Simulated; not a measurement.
# CeV2Mg, PBE +U: a self-consistent calculation at fixed positions

Program: an electronic-structure code (development build), plane waves with its own PAW datasets. The cell is a known structure type with other elements put in, then strained and with its atoms displaced. It was generated, and needn't be a real material.

## Input

Lengths are in Å, energies in eV and positions fractional. Keys for the starting density, mixing and convergence are left out.

```yaml
crystal:
  lattice:
    - [0.018868, 3.640853, 3.532807]
    - [3.59062, 0.030318, 3.521357]
    - [3.549997, 3.588781, 0.07094]
  atoms:
    - { symbol: Ce, position: [0.034037, 0.015607, 0.986537] }
    - { symbol: V, position: [0.335991, 0.231732, 0.168413] }
    - { symbol: V, position: [0.739088, 0.754702, 0.742269] }
    - { symbol: Mg, position: [0.480973, 0.446922, 0.5039] }
kpoints:
  mp_grid: { grid: [5, 5, 5], shift: [0.5, 0.5, 0.5] }
magnetization:
  spin_polarized: false
scf:
  occupations: { method: fermi_dirac }
hamiltonian:
  pseudopotentials: { kind: paw }
  xc: pbe
  hubbard:
    projectors: all-electron-ortho-atomic
    sites:
      - { species: Ce, l: f, u_eff: 7.01 }
      - { species: V, l: d, u_eff: 2.58 }
basis:
  ecutwfc: 420
```

## Result

- Free energy: -14312.6355 eV per cell, -3578.1589 eV per atom (its zero depends on the PAW datasets)
- Energy extrapolated to zero smearing: -14312.5172 eV per cell
- Valence electrons: 48
- k-points at the start of the run: 63
- Spin: not polarised

Electrons near each atom are the smooth valence density's integral over a sphere (radii in Å: Ce 1.40, V 1.40, Mg 1.40). The spheres may overlap, only waves up to 11 Å⁻¹ are summed, and the values aren't ionic charges.

| Atom | Electrons |
|---|---|
| Ce 1 | 9.42 |
| V 2 | 11.85 |
| V 3 | 11.83 |
| Mg 4 | 9.05 |

Eigenvalues of the Hubbard occupation matrices (for one spin):

- Ce 1 4f: 0.00 0.01 0.01 0.01 0.01 0.02 0.24
- V 2 3d: 0.13 0.16 0.46 0.48 0.69
- V 3 3d: 0.14 0.17 0.43 0.47 0.70

Long-wave Fourier components of the smooth valence density, as its integral over the cell times exp(-iG·r), in electrons:

| h k l | d, Å | Re | Im |
|---|---|---|---|
| 1 1 1 | 4.146 | -0.61 | -4.97 |
| 1 0 0 | 4.115 | -7.17 | -1.02 |
| 0 1 0 | 4.098 | 0.68 | -3.29 |
| 0 0 1 | 4.036 | 3.14 | 2.05 |
| 1 0 1 | 3.599 | -5.09 | -0.86 |
| 0 1 1 | 3.560 | -3.67 | -3.37 |
| 1 1 0 | 3.490 | -5.31 | 5.07 |
| 1 -1 0 | 2.539 | 22.3 | -5.44 |
| 2 1 1 | 2.535 | 21.9 | 0.05 |
| 1 1 2 | 2.523 | 22.1 | 7.12 |
| 1 2 1 | 2.514 | 21.7 | 5.38 |
| 0 1 -1 | 2.477 | 22.4 | -1.54 |
| 1 0 -1 | 2.472 | 19.6 | -5.83 |
| 2 0 1 | 2.176 | 0.44 | -2.73 |

This state isn't known to be the ground state.
